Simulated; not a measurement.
# Eu2Si4, a composed functional: a self-consistent calculation at fixed positions

Program: an electronic-structure code (development build), plane waves with its own PAW datasets. The cell is strained, with displaced atoms. It was generated, and needn't be a real material.

## Input

Lengths are in Å, energies in eV and positions fractional. Keys for the starting density, mixing and convergence are left out.

```yaml
crystal:
  lattice:
    - [0.013566, 4.385157, -0.088068]
    - [4.288161, 0.013566, -0.05775]
    - [2.242439, 2.339014, -6.969716]
  atoms:
    - { symbol: Eu, position: [0.010143, 0.98365, 0.988013] }
    - { symbol: Eu, position: [0.776225, 0.261724, 0.501754] }
    - { symbol: Si, position: [0.418388, 0.406538, 0.156645] }
    - { symbol: Si, position: [0.187707, 0.698755, 0.652009] }
    - { symbol: Si, position: [0.348056, 0.81839, 0.324833] }
    - { symbol: Si, position: [0.592084, 0.580752, 0.834515] }
kpoints:
  mp_grid: { grid: [4, 5, 3], shift: [0.5, 0.0, 0.5] }
magnetization:
  spin_polarized: false
scf:
  occupations: { method: fermi_dirac }
  lower_state_search: standard
hamiltonian:
  pseudopotentials: { kind: paw }
  xc: { exchange: r2scan, correlation: pbesol }
basis:
  ecutwfc: 500
```

## Result

- Free energy: -20136.9648 eV per cell, -3356.1608 eV per atom (its zero depends on the PAW datasets)
- Energy extrapolated to zero smearing: -20136.8537 eV per cell
- Valence electrons: 50
- k-points at the start of the run: 30
- Spin: not polarised

Electrons near each atom are the smooth valence density's integral over a sphere (radii in Å: Eu 1.40, Si 1.40). The spheres may overlap, only waves up to 11 Å⁻¹ are summed, and the values aren't ionic charges.

| Atom | Electrons |
|---|---|
| Eu 1 | 14.71 |
| Eu 2 | 14.71 |
| Si 3 | 3.56 |
| Si 4 | 3.49 |
| Si 5 | 3.53 |
| Si 6 | 3.53 |

Long-wave Fourier components of the smooth valence density, as its integral over the cell times exp(-iG·r), in electrons:

| h k l | d, Å | Re | Im |
|---|---|---|---|
| 0 0 1 | 6.891 | 0.05 | 1.17 |
| 1 0 1 | 4.226 | 6.45 | -8.23 |
| 1 0 0 | 4.129 | 10.1 | 7.69 |
| 0 1 1 | 4.125 | 9.31 | 10.7 |
| 0 1 0 | 4.063 | 7.80 | -7.10 |
| 0 0 2 | 3.445 | 18.5 | 1.08 |
| 1 0 2 | 3.237 | 11.8 | 10.8 |
| 0 1 2 | 3.177 | 8.47 | -7.76 |
| 1 0 -1 | 3.109 | 8.17 | -10.9 |
| 0 1 -1 | 3.094 | 10.3 | 9.62 |
| 1 1 1 | 3.073 | 0.27 | 3.88 |
| 1 -1 0 | 3.056 | -0.07 | -0.77 |
| 1 1 2 | 2.857 | 19.7 | -0.58 |
| 1 -1 1 | 2.803 | 20.0 | -1.74 |

This state isn't known to be the ground state.
